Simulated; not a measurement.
# S4Ta2, r2SCAN: a self-consistent calculation at fixed positions

Program: an electronic-structure code (development build), plane waves with its own PAW datasets. The cell matches entry 1530016 of the Crystallography Open Database, at 1.002 times its volume per atom.

## Input

Lengths are in Å, energies in eV and positions fractional. Keys for the starting density, mixing and convergence are left out.

```yaml
crystal:
  lattice:
    - [3.33796193, 0.0, 0.0]
    - [-1.66898096, 2.89075908, 0.0]
    - [0.0, 0.0, 18.1906918]
  atoms:
    - { symbol: S, position: [0.0, 0.0, 0.1648] }
    - { symbol: S, position: [0.0, 0.0, 0.3352] }
    - { symbol: S, position: [0.0, 0.0, 0.6648] }
    - { symbol: S, position: [0.0, 0.0, 0.8352] }
    - { symbol: Ta, position: [0.6667, 0.3333, 0.25] }
    - { symbol: Ta, position: [0.3333, 0.6667, 0.75] }
kpoints:
  mp_grid: { grid: [6, 6, 1], shift: [0.0, 0.0, 0.0] }
magnetization:
  spin_polarized: false
scf:
  occupations: { method: fermi_dirac, width: 0.0209 }
  lower_state_search: "off"
hamiltonian:
  pseudopotentials: { kind: paw }
  xc: r2scan
basis:
  ecutwfc: 500
```

## Result

- Free energy: -23518.9222 eV per cell, -3919.8204 eV per atom (its zero depends on the PAW datasets)
- Energy extrapolated to zero smearing: -23518.9100 eV per cell
- Valence electrons: 50
- k-points at the start of the run: 13
- Spin: not polarised

Electrons near each atom are the smooth valence density's integral over a sphere (radii in Å: S 1.32, Ta 1.40). The spheres may overlap, only waves up to 11 Å⁻¹ are summed, and the values aren't ionic charges.

| Atom | Electrons |
|---|---|
| S 1 | 5.49 |
| S 2 | 5.49 |
| S 3 | 5.49 |
| S 4 | 5.49 |
| Ta 5 | 11.30 |
| Ta 6 | 11.30 |

Long-wave Fourier components of the smooth valence density, as its integral over the cell times exp(-iG·r), in electrons:

| h k l | d, Å | Re | Im |
|---|---|---|---|
| 0 0 2 | 9.095 | -34.2 | 0.00 |
| 0 0 4 | 4.548 | 9.61 | 0.00 |
| 0 0 6 | 3.032 | -2.57 | 0.00 |
| 1 -1 0 | 2.891 | 3.68 | 0.00 |
| 0 1 0 | 2.891 | 3.68 | 0.00 |
| 1 0 0 | 2.891 | 3.68 | 0.00 |
| 1 -1 1 | 2.855 | -10.7 | 0.00 |
| 1 -1 -1 | 2.855 | 10.7 | 0.00 |
| 0 1 1 | 2.855 | -10.7 | 0.00 |
| 0 1 -1 | 2.855 | 10.7 | 0.00 |
| 1 0 1 | 2.855 | 10.7 | 0.00 |
| 1 0 -1 | 2.855 | -10.7 | 0.00 |
| 1 -1 2 | 2.755 | 1.46 | 0.00 |
| 1 -1 -2 | 2.755 | 1.46 | 0.00 |

This state isn't known to be the ground state.
